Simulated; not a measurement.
# YRbSe2, a composed functional: a self-consistent calculation at fixed positions

Program: an electronic-structure code (development build), plane waves with its own PAW datasets. The cell is a known structure type with other elements put in, at an estimated volume. It was generated, and needn't be a real material.

## Input

Lengths are in Å, energies in eV and positions fractional. Keys for the starting density, mixing and convergence are left out.

```yaml
crystal:
  lattice:
    - [4.220938, 0.0, 0.0]
    - [-2.110469, 3.655447, 0.0]
    - [-2.110469, 1.218482, 7.941029]
  atoms:
    - { symbol: "Y", position: [0.5, 0.5, 0.5] }
    - { symbol: Rb, position: [0.0, 0.0, 0.0] }
    - { symbol: Se, position: [0.2309, 0.7691, 0.6927] }
    - { symbol: Se, position: [0.7691, 0.2309, 0.3073] }
kpoints:
  mp_grid: { grid: [5, 5, 3], shift: [0.0, 0.0, 0.0] }
magnetization:
  spin_polarized: false
scf:
  occupations: { method: fermi_dirac }
  lower_state_search: "off"
hamiltonian:
  pseudopotentials: { kind: paw }
  xc: { exchange: { slater: 0.43, pbe: 0.57 }, correlation: pbe }
basis:
  ecutwfc: 420
```

## Result

- Free energy: -17831.5127 eV per cell, -4457.8782 eV per atom (its zero depends on the PAW datasets)
- Energy extrapolated to zero smearing: -17831.5127 eV per cell
- Valence electrons: 52
- k-points at the start of the run: 24
- Spin: not polarised

Electrons near each atom are the smooth valence density's integral over a sphere (radii in Å: Y 1.40, Rb 1.40, Se 1.40). The spheres may overlap, only waves up to 11 Å⁻¹ are summed, and the values aren't ionic charges.

| Atom | Electrons |
|---|---|
| Y 1 | 8.77 |
| Rb 2 | 7.43 |
| Se 3 | 15.10 |
| Se 4 | 15.10 |

Long-wave Fourier components of the smooth valence density, as its integral over the cell times exp(-iG·r), in electrons:

| h k l | d, Å | Re | Im |
|---|---|---|---|
| 0 0 1 | 7.941 | -12.4 | 0.00 |
| 0 0 2 | 3.970 | -6.92 | 0.00 |
| 1 0 0 | 3.613 | 1.82 | 0.00 |
| 0 1 0 | 3.613 | 1.82 | 0.00 |
| 1 -1 -1 | 3.613 | 1.82 | 0.00 |
| 0 1 1 | 3.495 | -12.2 | 0.00 |
| 1 0 -1 | 3.495 | -12.2 | 0.00 |
| 1 -1 0 | 3.495 | -12.2 | 0.00 |
| 1 0 1 | 3.115 | 29.7 | 0.00 |
| 0 1 -1 | 3.115 | 29.7 | 0.00 |
| 1 -1 -2 | 3.115 | 29.7 | 0.00 |
| 0 1 2 | 2.900 | 11.0 | 0.00 |
| 1 0 -2 | 2.900 | 11.0 | 0.00 |
| 1 -1 1 | 2.900 | 11.0 | 0.00 |

This state isn't known to be the ground state.
